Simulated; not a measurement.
# MnSb2O6F, LDA: a self-consistent calculation at fixed positions

Program: an electronic-structure code (development build), plane waves with its own PAW datasets. The cell is a crystal's, with a point defect. It was generated, and needn't be a real material.

## Input

Lengths are in Å, energies in eV and positions fractional. Keys for the starting density, mixing and convergence are left out.

```yaml
crystal:
  lattice:
    - [5.341328, -0.0074, 0.014774]
    - [-2.677067, 4.618699, -0.018099]
    - [0.013231, -0.011078, 4.808302]
  atoms:
    - { symbol: Mn, position: [0.007382, 0.998785, 0.009242] }
    - { symbol: Sb, position: [0.343543, 0.682206, 0.488908] }
    - { symbol: Sb, position: [0.675966, 0.343881, 0.50269] }
    - { symbol: O, position: [0.363673, 0.995866, 0.265764] }
    - { symbol: O, position: [0.99781, 0.353948, 0.266178] }
    - { symbol: O, position: [0.658819, 0.641404, 0.280664] }
    - { symbol: O, position: [0.993434, 0.638616, 0.737459] }
    - { symbol: O, position: [0.645435, 0.998895, 0.733751] }
    - { symbol: O, position: [0.365344, 0.360417, 0.722956] }
    - { symbol: F, position: [0.445211, 0.787374, 0.017906] }
kpoints:
  mp_grid: { grid: [4, 4, 4], shift: [0.0, 0.0, 0.0] }
magnetization:
  spin_polarized: false
scf:
  occupations: { method: cold, width: 0.0117 }
  lower_state_search: "off"
hamiltonian:
  pseudopotentials: { kind: paw }
  xc: lda
basis:
  ecutwfc: 420
```

## Result

- Free energy: -20625.6024 eV per cell, -2062.5602 eV per atom (its zero depends on the PAW datasets)
- Energy extrapolated to zero smearing: -20625.6023 eV per cell
- Valence electrons: 88
- k-points at the start of the run: 36
- Spin: not polarised

Electrons near each atom are the smooth valence density's integral over a sphere (radii in Å: Mn 1.40, Sb 1.40, O 0.95, F 0.96). The spheres may overlap, only waves up to 11 Å⁻¹ are summed, and the values aren't ionic charges.

| Atom | Electrons |
|---|---|
| Mn 1 | 13.80 |
| Sb 2 | 13.65 |
| Sb 3 | 13.84 |
| O 4 | 5.66 |
| O 5 | 5.62 |
| O 6 | 5.68 |
| O 7 | 5.63 |
| O 8 | 5.63 |
| O 9 | 5.62 |
| F 10 | 6.69 |

Long-wave Fourier components of the smooth valence density, as its integral over the cell times exp(-iG·r), in electrons:

| h k l | d, Å | Re | Im |
|---|---|---|---|
| 0 0 1 | 4.808 | -8.16 | -2.02 |
| 1 -1 0 | 4.628 | -5.31 | 3.88 |
| 1 0 0 | 4.617 | -7.33 | -1.03 |
| 0 1 0 | 4.615 | -0.02 | 7.15 |
| 1 -1 1 | 3.346 | 17.8 | 4.76 |
| 0 1 -1 | 3.337 | 20.5 | 5.73 |
| 1 0 1 | 3.334 | 14.8 | -3.36 |
| 1 0 -1 | 3.326 | 16.5 | -3.20 |
| 1 -1 -1 | 3.323 | 15.6 | 4.04 |
| 0 1 1 | 3.322 | 23.0 | 4.04 |
| 2 -1 0 | 2.671 | 18.3 | -3.99 |
| 1 -2 0 | 2.669 | 16.2 | 5.33 |
| 1 1 0 | 2.663 | 13.6 | -7.66 |
| 0 0 2 | 2.404 | 6.59 | -1.05 |

This state isn't known to be the ground state.
